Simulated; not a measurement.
# I3NLi6Cl, PBE: a self-consistent calculation at fixed positions

Program: an electronic-structure code (development build), plane waves with its own PAW datasets. The cell is a crystal's, with a point defect. It was generated, and needn't be a real material.

## Input

Lengths are in Å, energies in eV and positions fractional. Keys for the starting density, mixing and convergence are left out.

```yaml
crystal:
  lattice:
    - [-0.040525, 4.997506, 4.979389]
    - [4.992066, -0.008047, 4.946912]
    - [4.990671, 4.963634, -0.006652]
  atoms:
    - { symbol: I, position: [0.005833, 0.995134, 0.997879] }
    - { symbol: I, position: [0.254266, 0.238932, 0.255479] }
    - { symbol: I, position: [0.742998, 0.744369, 0.762386] }
    - { symbol: "N", position: [0.510243, 0.512302, 0.489557] }
    - { symbol: Li, position: [0.677303, 0.32366, 0.681685] }
    - { symbol: Li, position: [0.679586, 0.318149, 0.315999] }
    - { symbol: Li, position: [0.342496, 0.663405, 0.329041] }
    - { symbol: Li, position: [0.322434, 0.671531, 0.667495] }
    - { symbol: Li, position: [0.65833, 0.66943, 0.340773] }
    - { symbol: Li, position: [0.327439, 0.325299, 0.667314] }
    - { symbol: Cl, position: [0.023345, 0.983092, 0.457446] }
kpoints:
  mp_grid: { grid: [3, 3, 3], shift: [0.5, 0.5, 0.0] }
magnetization:
  spin_polarized: false
scf:
  occupations: { method: fermi_dirac }
  lower_state_search: "off"
hamiltonian:
  pseudopotentials: { kind: paw }
  xc: pbe
basis:
  ecutwfc: 420
```

## Result

- Free energy: -25235.1780 eV per cell, -2294.1071 eV per atom (its zero depends on the PAW datasets)
- Energy extrapolated to zero smearing: -25235.1391 eV per cell
- Valence electrons: 81
- k-points at the start of the run: 14
- Spin: not polarised

Electrons near each atom are the smooth valence density's integral over a sphere (radii in Å: I 1.40, N 1.02, Li 1.40, Cl 1.28). The spheres may overlap, only waves up to 11 Å⁻¹ are summed, and the values aren't ionic charges.

| Atom | Electrons |
|---|---|
| I 1 | 15.11 |
| I 2 | 15.12 |
| I 3 | 15.09 |
| N 4 | 5.14 |
| Li 5 | 3.14 |
| Li 6 | 3.07 |
| Li 7 | 3.77 |
| Li 8 | 3.49 |
| Li 9 | 4.12 |
| Li 10 | 3.04 |
| Cl 11 | 6.37 |

Long-wave Fourier components of the smooth valence density, as its integral over the cell times exp(-iG·r), in electrons:

| h k l | d, Å | Re | Im |
|---|---|---|---|
| 1 0 0 | 5.800 | 7.38 | -1.00 |
| 0 1 0 | 5.750 | 9.11 | 1.34 |
| 0 0 1 | 5.748 | -2.09 | -1.66 |
| 1 1 1 | 5.738 | -2.69 | -0.96 |
| 0 1 1 | 5.011 | -7.57 | -1.57 |
| 1 0 1 | 4.984 | -7.66 | 0.94 |
| 1 1 0 | 4.966 | 3.45 | -2.82 |
| 1 -1 0 | 3.549 | 42.5 | -2.38 |
| 1 0 -1 | 3.541 | 34.6 | 1.96 |
| 2 1 1 | 3.527 | 34.2 | -0.58 |
| 1 1 2 | 3.519 | 41.8 | 0.98 |
| 1 2 1 | 3.514 | 34.0 | -0.76 |
| 0 1 -1 | 3.509 | 34.0 | 2.34 |
| 1 -1 -1 | 3.033 | 4.43 | 0.80 |

This state isn't known to be the ground state.
